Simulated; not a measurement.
# Pt7Cl4Sm3, r2SCAN +U: a self-consistent calculation at fixed positions

Program: an electronic-structure code (development build), plane waves with its own PAW datasets. The cell is a known structure type with other elements put in, then strained and with its atoms displaced. It was generated, and needn't be a real material.

## Input

Lengths are in Å, energies in eV and positions fractional. Keys for the starting density, mixing and convergence are left out.

```yaml
crystal:
  lattice:
    - [-0.009551, 4.291394, -0.076212]
    - [7.996341, -2.164028, -0.056584]
    - [-1.606002, 2.293151, -8.264448]
  atoms:
    - { symbol: Pt, position: [0.052798, 0.728922, 0.660585] }
    - { symbol: Pt, position: [0.968189, 0.275366, 0.342934] }
    - { symbol: Cl, position: [0.201681, 0.344008, 0.949148] }
    - { symbol: Cl, position: [0.815022, 0.660727, 0.022547] }
    - { symbol: Pt, position: [0.325998, 0.607697, 0.865763] }
    - { symbol: Pt, position: [0.647943, 0.384743, 0.134647] }
    - { symbol: Sm, position: [0.178399, 0.676262, 0.301442] }
    - { symbol: Sm, position: [0.884525, 0.351733, 0.666451] }
    - { symbol: Pt, position: [0.506372, 0.544251, 0.528134] }
    - { symbol: Sm, position: [0.481917, 0.997148, 0.978392] }
    - { symbol: Cl, position: [0.379099, 0.127518, 0.403589] }
    - { symbol: Cl, position: [0.65007, 0.877495, 0.557488] }
    - { symbol: Pt, position: [0.17753, 0.061071, 0.751134] }
    - { symbol: Pt, position: [0.813688, 0.945757, 0.282791] }
kpoints:
  mp_grid: { grid: [5, 3, 3], shift: [0.0, 0.5, 0.0] }
magnetization:
  spin_polarized: false
scf:
  occupations: { method: fermi_dirac }
hamiltonian:
  pseudopotentials: { kind: paw }
  xc: r2scan
  hubbard:
    projectors: all-electron-ortho-atomic
    sites: [{ species: Sm, l: f, u_eff: 3.53 }]
basis:
  ecutwfc: 500
```

## Result

- Free energy: -116853.6818 eV per cell, -8346.6916 eV per atom (its zero depends on the PAW datasets)
- Energy extrapolated to zero smearing: -116853.4680 eV per cell
- Valence electrons: 202
- k-points at the start of the run: 23
- Spin: not polarised

Electrons near each atom are the smooth valence density's integral over a sphere (radii in Å: Pt 1.40, Cl 1.28, Sm 1.40). The spheres may overlap, only waves up to 11 Å⁻¹ are summed, and the values aren't ionic charges.

| Atom | Electrons |
|---|---|
| Pt 1 | 17.02 |
| Pt 2 | 16.96 |
| Cl 3 | 6.36 |
| Cl 4 | 6.35 |
| Pt 5 | 17.13 |
| Pt 6 | 16.89 |
| Sm 7 | 13.74 |
| Sm 8 | 13.84 |
| Pt 9 | 17.01 |
| Sm 10 | 13.71 |
| Cl 11 | 6.28 |
| Cl 12 | 6.31 |
| Pt 13 | 17.01 |
| Pt 14 | 17.05 |

Eigenvalues of the Hubbard occupation matrices (for one spin):

- Sm 7 4f: 0.00 0.01 0.01 0.01 0.91 0.97 0.98
- Sm 8 4f: 0.00 0.01 0.01 0.01 0.90 0.95 0.98
- Sm 10 4f: 0.00 0.00 0.01 0.01 0.92 0.96 0.99

Long-wave Fourier components of the smooth valence density, as its integral over the cell times exp(-iG·r), in electrons:

| h k l | d, Å | Re | Im |
|---|---|---|---|
| 0 0 1 | 8.241 | -12.2 | 3.93 |
| 0 1 0 | 7.862 | -13.8 | 4.87 |
| 0 1 -1 | 6.279 | 16.6 | -0.29 |
| 0 1 1 | 5.239 | -7.93 | -6.87 |
| 0 0 2 | 4.120 | -18.0 | 4.09 |
| 1 -1 1 | 4.091 | 2.86 | -7.49 |
| 1 0 0 | 4.028 | 8.67 | -5.51 |
| 1 0 1 | 4.003 | 11.3 | -3.78 |
| 0 1 -2 | 3.953 | -16.8 | -12.0 |
| 1 -1 0 | 3.937 | -8.54 | 5.41 |
| 0 2 0 | 3.931 | 7.92 | -4.73 |
| 0 2 -1 | 3.825 | -7.28 | -4.71 |
| 1 -1 2 | 3.441 | -34.4 | 0.95 |
| 0 1 2 | 3.407 | -12.8 | 15.4 |

This state isn't known to be the ground state.
